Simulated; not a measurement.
# Cl6HfTe4, PBE: a self-consistent calculation at fixed positions

Program: an electronic-structure code (development build), plane waves with its own PAW datasets. The cell is strained, with displaced atoms. It was generated, and needn't be a real material.

## Input

Lengths are in Å, energies in eV and positions fractional. Keys for the starting density, mixing and convergence are left out.

```yaml
crystal:
  lattice:
    - [6.958529, 0.152404, -0.019655]
    - [0.796333, 6.878959, -0.200014]
    - [2.021287, 1.858528, 7.459953]
  atoms:
    - { symbol: Cl, position: [0.130068, 0.630675, 0.115147] }
    - { symbol: Cl, position: [0.887033, 0.338402, 0.889707] }
    - { symbol: Hf, position: [0.006772, 0.021498, 0.003123] }
    - { symbol: Cl, position: [0.231169, 0.035433, 0.687787] }
    - { symbol: Cl, position: [0.770254, 0.990968, 0.308988] }
    - { symbol: Cl, position: [0.242598, 0.119163, 0.11479] }
    - { symbol: Cl, position: [0.720429, 0.88162, 0.906551] }
    - { symbol: Te, position: [0.496214, 0.42314, 0.290838] }
    - { symbol: Te, position: [0.535903, 0.603212, 0.706657] }
    - { symbol: Te, position: [0.262151, 0.688334, 0.444876] }
    - { symbol: Te, position: [0.713043, 0.302609, 0.532018] }
kpoints:
  mp_grid: { grid: [3, 3, 3], shift: [0.5, 0.5, 0.0] }
magnetization:
  spin_polarized: false
scf:
  occupations: { method: fermi_dirac }
  lower_state_search: "off"
hamiltonian:
  pseudopotentials: { kind: paw }
  xc: pbe
basis:
  ecutwfc: 420
```

## Result

- Free energy: -50127.8000 eV per cell, -4557.0727 eV per atom (its zero depends on the PAW datasets)
- Energy extrapolated to zero smearing: -50127.7942 eV per cell
- Valence electrons: 132
- k-points at the start of the run: 14
- Spin: not polarised

Electrons near each atom are the smooth valence density's integral over a sphere (radii in Å: Cl 1.28, Hf 1.40, Te 1.40). The spheres may overlap, only waves up to 11 Å⁻¹ are summed, and the values aren't ionic charges.

| Atom | Electrons |
|---|---|
| Cl 1 | 6.16 |
| Cl 2 | 6.29 |
| Hf 3 | 23.91 |
| Cl 4 | 6.20 |
| Cl 5 | 6.21 |
| Cl 6 | 6.28 |
| Cl 7 | 6.17 |
| Te 8 | 14.05 |
| Te 9 | 13.88 |
| Te 10 | 13.94 |
| Te 11 | 13.99 |

Long-wave Fourier components of the smooth valence density, as its integral over the cell times exp(-iG·r), in electrons:

| h k l | d, Å | Re | Im |
|---|---|---|---|
| 0 0 1 | 7.515 | 3.70 | -3.34 |
| 0 1 0 | 6.713 | 3.56 | -3.16 |
| 1 0 0 | 6.705 | 0.92 | 0.88 |
| 1 0 1 | 5.708 | 26.8 | -2.63 |
| 0 1 1 | 5.621 | 30.0 | -1.09 |
| 1 1 0 | 4.950 | 58.2 | -5.57 |
| 1 1 1 | 4.938 | 16.5 | -11.1 |
| 1 -1 0 | 4.561 | 21.0 | 3.14 |
| 0 1 -1 | 4.557 | 36.1 | -4.17 |
| 1 0 -1 | 4.508 | 46.2 | -0.57 |
| 1 -1 1 | 3.930 | 26.7 | 6.43 |
| 1 -1 -1 | 3.870 | 32.9 | 3.57 |
| 0 0 2 | 3.757 | 16.3 | 1.17 |
| 1 0 2 | 3.662 | 26.4 | -0.96 |

This state isn't known to be the ground state.
